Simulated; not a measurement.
# LaPd, r2SCAN: a self-consistent calculation at fixed positions

Program: an electronic-structure code (development build), plane waves with its own PAW datasets. The cell is a known structure type with other elements put in, then strained and with its atoms displaced. It was generated, and needn't be a real material.

## Input

Lengths are in Å, energies in eV and positions fractional. Keys for the starting density, mixing and convergence are left out.

```yaml
crystal:
  lattice:
    - [3.661786, 0.017695, 0.068762]
    - [0.017695, 3.637426, 0.003766]
    - [0.068762, 0.003766, 3.563101]
  atoms:
    - { symbol: La, position: [0.004944, 0.049044, 0.941224] }
    - { symbol: Pd, position: [0.54704, 0.589785, 0.541973] }
kpoints:
  mp_grid: { grid: [5, 5, 5], shift: [0.5, 0.0, 0.0] }
magnetization:
  spin_polarized: false
scf:
  occupations: { method: fermi_dirac }
  lower_state_search: "off"
hamiltonian:
  pseudopotentials: { kind: paw }
  xc: r2scan
basis:
  ecutwfc: 500
```

## Result

- Free energy: -13251.7492 eV per cell, -6625.8746 eV per atom (its zero depends on the PAW datasets)
- Energy extrapolated to zero smearing: -13251.7170 eV per cell
- Valence electrons: 29
- k-points at the start of the run: 63
- Spin: not polarised

Electrons near each atom are the smooth valence density's integral over a sphere (radii in Å: La 1.40, Pd 1.40). The spheres may overlap, only waves up to 11 Å⁻¹ are summed, and the values aren't ionic charges.

| Atom | Electrons |
|---|---|
| La 1 | 8.31 |
| Pd 2 | 17.40 |

Long-wave Fourier components of the smooth valence density, as its integral over the cell times exp(-iG·r), in electrons:

| h k l | d, Å | Re | Im |
|---|---|---|---|
| 1 0 0 | 3.660 | -7.51 | 3.76 |
| 0 1 0 | 3.637 | -6.25 | 5.56 |
| 0 0 1 | 3.561 | -7.94 | 5.34 |
| 1 0 1 | 2.602 | 11.5 | -4.47 |
| 1 1 0 | 2.592 | 9.47 | -8.74 |
| 1 -1 0 | 2.567 | 12.6 | 3.49 |
| 0 1 1 | 2.547 | 9.63 | -7.23 |
| 0 1 -1 | 2.542 | 11.8 | -4.76 |
| 1 0 -1 | 2.505 | 12.4 | -1.39 |
| 1 1 1 | 2.125 | -1.60 | 7.26 |
| 1 -1 1 | 2.108 | -6.48 | 1.04 |
| 1 1 -1 | 2.068 | -5.11 | 3.23 |
| 1 -1 -1 | 2.058 | -4.94 | -4.03 |
| 2 0 0 | 1.830 | 6.15 | -3.62 |

This state isn't known to be the ground state.
